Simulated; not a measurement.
# Cs4Ag2In2, a composed functional: a self-consistent calculation at fixed positions

Program: an electronic-structure code (development build), plane waves with its own PAW datasets. The cell is a known structure type with other elements put in, then strained and with its atoms displaced. It was generated, and needn't be a real material.

## Input

Lengths are in Å, energies in eV and positions fractional. Keys for the starting density, mixing and convergence are left out.

```yaml
crystal:
  lattice:
    - [5.53664, 4.724445, 0.012211]
    - [5.524011, -4.709597, 0.026218]
    - [-0.023875, 0.010232, -6.863599]
  atoms:
    - { symbol: Cs, position: [0.66861, 0.989303, 0.763317] }
    - { symbol: Cs, position: [0.319431, 0.0286, 0.24137] }
    - { symbol: Cs, position: [0.978762, 0.670569, 0.24504] }
    - { symbol: Cs, position: [0.041558, 0.320987, 0.738367] }
    - { symbol: Ag, position: [0.499767, 0.514354, 0.021111] }
    - { symbol: Ag, position: [0.482892, 0.496017, 0.50716] }
    - { symbol: In, position: [0.200785, 0.796309, 0.748901] }
    - { symbol: In, position: [0.806095, 0.209602, 0.271874] }
kpoints:
  mp_grid: { grid: [3, 3, 3], shift: [0.5, 0.0, 0.5] }
magnetization:
  spin_polarized: false
scf:
  occupations: { method: fermi_dirac }
  lower_state_search: "off"
hamiltonian:
  pseudopotentials: { kind: paw }
  xc: { exchange: r2scan, correlation: pbe }
basis:
  ecutwfc: 500
```

## Result

- Free energy: -49170.0586 eV per cell, -6146.2573 eV per atom (its zero depends on the PAW datasets)
- Energy extrapolated to zero smearing: -49169.9253 eV per cell
- Valence electrons: 100
- k-points at the start of the run: 14
- Spin: not polarised

Electrons near each atom are the smooth valence density's integral over a sphere (radii in Å: Cs 1.40, Ag 1.40, In 1.40). The spheres may overlap, only waves up to 11 Å⁻¹ are summed, and the values aren't ionic charges.

| Atom | Electrons |
|---|---|
| Cs 1 | 6.69 |
| Cs 2 | 6.70 |
| Cs 3 | 6.70 |
| Cs 4 | 6.70 |
| Ag 5 | 17.88 |
| Ag 6 | 17.89 |
| In 7 | 11.33 |
| In 8 | 11.33 |

Long-wave Fourier components of the smooth valence density, as its integral over the cell times exp(-iG·r), in electrons:

| h k l | d, Å | Re | Im |
|---|---|---|---|
| 1 0 0 | 7.187 | -20.1 | -3.23 |
| 0 1 0 | 7.168 | -21.2 | 0.07 |
| 0 0 1 | 6.864 | -1.14 | -1.46 |
| 1 1 0 | 5.530 | 40.6 | 0.27 |
| 0 1 -1 | 4.974 | 11.7 | 1.53 |
| 1 0 -1 | 4.969 | -12.9 | 0.22 |
| 1 0 1 | 4.958 | 10.7 | 1.21 |
| 0 1 1 | 4.941 | -10.4 | 5.83 |
| 1 -1 0 | 4.717 | 8.37 | 2.76 |
| 1 1 -1 | 4.321 | 0.16 | -1.46 |
| 1 1 1 | 4.292 | -3.49 | -4.10 |
| 1 -1 1 | 3.893 | -5.69 | -2.29 |
| 1 -1 -1 | 3.882 | 7.14 | 0.48 |
| 2 0 0 | 3.594 | 17.2 | 2.37 |

This state isn't known to be the ground state.
